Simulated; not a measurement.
# Mg4Sb4Ba2Al, a composed functional: a self-consistent calculation at fixed positions

Program: an electronic-structure code (development build), plane waves with its own PAW datasets. The cell is a crystal's, with a point defect. It was generated, and needn't be a real material.

## Input

Lengths are in Å, energies in eV and positions fractional. Keys for the starting density, mixing and convergence are left out.

```yaml
crystal:
  lattice:
    - [7.099713, 3.992501, -0.054349]
    - [-2.435233, 4.111426, 0.039104]
    - [-0.079347, 0.030864, 7.925496]
  atoms:
    - { symbol: Mg, position: [0.171352, 0.494615, 0.667298] }
    - { symbol: Mg, position: [0.682848, 0.054034, 0.627136] }
    - { symbol: Mg, position: [0.382034, 0.001367, 0.385958] }
    - { symbol: Mg, position: [0.822457, 0.549991, 0.343989] }
    - { symbol: Sb, position: [0.158483, 0.470654, 0.237642] }
    - { symbol: Sb, position: [0.692527, 0.967489, 0.307197] }
    - { symbol: Sb, position: [0.368538, 0.058698, 0.768182] }
    - { symbol: Sb, position: [0.826912, 0.542631, 0.723343] }
    - { symbol: Ba, position: [0.994601, 0.994648, 0.982032] }
    - { symbol: Ba, position: [0.526548, 0.471732, 0.032559] }
    - { symbol: Al, position: [0.948496, 0.021395, 0.500577] }
kpoints:
  mp_grid: { grid: [3, 4, 3], shift: [0.5, 0.0, 0.5] }
magnetization:
  spin_polarized: false
scf:
  occupations: { method: fermi_dirac }
  lower_state_search: "off"
hamiltonian:
  pseudopotentials: { kind: paw }
  xc: { exchange: r2scan, correlation: pbesol }
basis:
  ecutwfc: 500
```

## Result

- Free energy: -46243.0571 eV per cell, -4203.9143 eV per atom (its zero depends on the PAW datasets)
- Energy extrapolated to zero smearing: -46243.0032 eV per cell
- Valence electrons: 123
- k-points at the start of the run: 19
- Spin: not polarised

Electrons near each atom are the smooth valence density's integral over a sphere (radii in Å: Mg 1.40, Sb 1.40, Ba 1.40, Al 1.40). The spheres may overlap, only waves up to 11 Å⁻¹ are summed, and the values aren't ionic charges.

| Atom | Electrons |
|---|---|
| Mg 1 | 8.79 |
| Mg 2 | 9.24 |
| Mg 3 | 8.81 |
| Mg 4 | 9.25 |
| Sb 5 | 13.17 |
| Sb 6 | 13.60 |
| Sb 7 | 13.28 |
| Sb 8 | 13.31 |
| Ba 9 | 7.40 |
| Ba 10 | 7.41 |
| Al 11 | 2.11 |

Long-wave Fourier components of the smooth valence density, as its integral over the cell times exp(-iG·r), in electrons:

| h k l | d, Å | Re | Im |
|---|---|---|---|
| 1 0 0 | 8.143 | -0.06 | 8.15 |
| 0 0 1 | 7.924 | -13.8 | 0.87 |
| 1 0 -1 | 5.716 | -0.80 | -7.72 |
| 1 0 1 | 5.642 | 4.10 | -10.2 |
| 0 1 0 | 4.777 | 1.25 | -2.57 |
| 1 -1 0 | 4.161 | -16.9 | -1.66 |
| 0 1 1 | 4.121 | -0.77 | -0.08 |
| 1 1 0 | 4.081 | -35.5 | 8.84 |
| 2 0 0 | 4.071 | -22.6 | 3.71 |
| 0 1 -1 | 4.062 | -11.1 | -3.53 |
| 0 0 2 | 3.962 | -35.3 | 3.83 |
| 1 -1 -1 | 3.716 | -0.57 | -0.38 |
| 1 -1 1 | 3.653 | 37.1 | -6.42 |
| 2 0 -1 | 3.641 | 34.4 | -2.95 |

This state isn't known to be the ground state.
